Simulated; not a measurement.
# HgPO4, PBE: a self-consistent calculation at fixed positions

Program: an electronic-structure code (development build), plane waves with its own PAW datasets. The cell is a known structure type with other elements put in, at an estimated volume. It was generated, and needn't be a real material.

## Input

Lengths are in Å, energies in eV and positions fractional. Keys for the starting density, mixing and convergence are left out.

```yaml
crystal:
  lattice:
    - [-2.541662, 2.541662, 3.458756]
    - [2.541662, -2.541662, 3.458756]
    - [2.541662, 2.541662, -3.458756]
  atoms:
    - { symbol: Hg, position: [0.0, 0.0, 0.0] }
    - { symbol: P, position: [0.25, 0.75, 0.5] }
    - { symbol: O, position: [0.368, 0.3899, 0.4979] }
    - { symbol: O, position: [0.6101, 0.108, 0.9781] }
    - { symbol: O, position: [0.892, 0.8701, 0.5021] }
    - { symbol: O, position: [0.1299, 0.632, 0.0219] }
kpoints:
  mp_grid: { grid: [5, 5, 5], shift: [0.5, 0.5, 0.5] }
magnetization:
  spin_polarized: false
scf:
  occupations: { method: fermi_dirac }
  lower_state_search: "off"
hamiltonian:
  pseudopotentials: { kind: paw }
  xc: pbe
basis:
  ecutwfc: 420
```

## Result

- Free energy: -16829.4658 eV per cell, -2804.9110 eV per atom (its zero depends on the PAW datasets)
- Energy extrapolated to zero smearing: -16829.4082 eV per cell
- Valence electrons: 49
- k-points at the start of the run: 21
- Spin: not polarised

Electrons near each atom are the smooth valence density's integral over a sphere (radii in Å: Hg 1.40, P 1.39, O 0.95). The spheres may overlap, only waves up to 11 Å⁻¹ are summed, and the values aren't ionic charges.

| Atom | Electrons |
|---|---|
| Hg 1 | 19.10 |
| P 2 | 4.90 |
| O 3 | 5.52 |
| O 4 | 5.52 |
| O 5 | 5.52 |
| O 6 | 5.52 |

Long-wave Fourier components of the smooth valence density, as its integral over the cell times exp(-iG·r), in electrons:

| h k l | d, Å | Re | Im |
|---|---|---|---|
| 0 1 0 | 4.096 | 15.1 | 3.49 |
| 0 1 -1 | 4.096 | 15.1 | -3.49 |
| 1 0 0 | 4.096 | 15.1 | -3.49 |
| 1 0 -1 | 4.096 | 15.1 | 3.49 |
| 0 0 1 | 3.595 | 12.0 | 0.00 |
| 1 -1 0 | 3.595 | 12.0 | 0.00 |
| 1 1 -1 | 3.459 | 10.5 | 0.00 |
| 1 -1 1 | 2.542 | -3.69 | 0.00 |
| 1 -1 -1 | 2.542 | -3.69 | 0.00 |
| 0 2 -1 | 2.492 | 11.4 | -15.0 |
| 1 1 0 | 2.492 | 11.4 | 15.0 |
| 1 1 -2 | 2.492 | 11.4 | 15.0 |
| 2 0 -1 | 2.492 | 11.4 | -15.0 |
| 2 -1 0 | 2.160 | 10.1 | -0.34 |

This state isn't known to be the ground state.
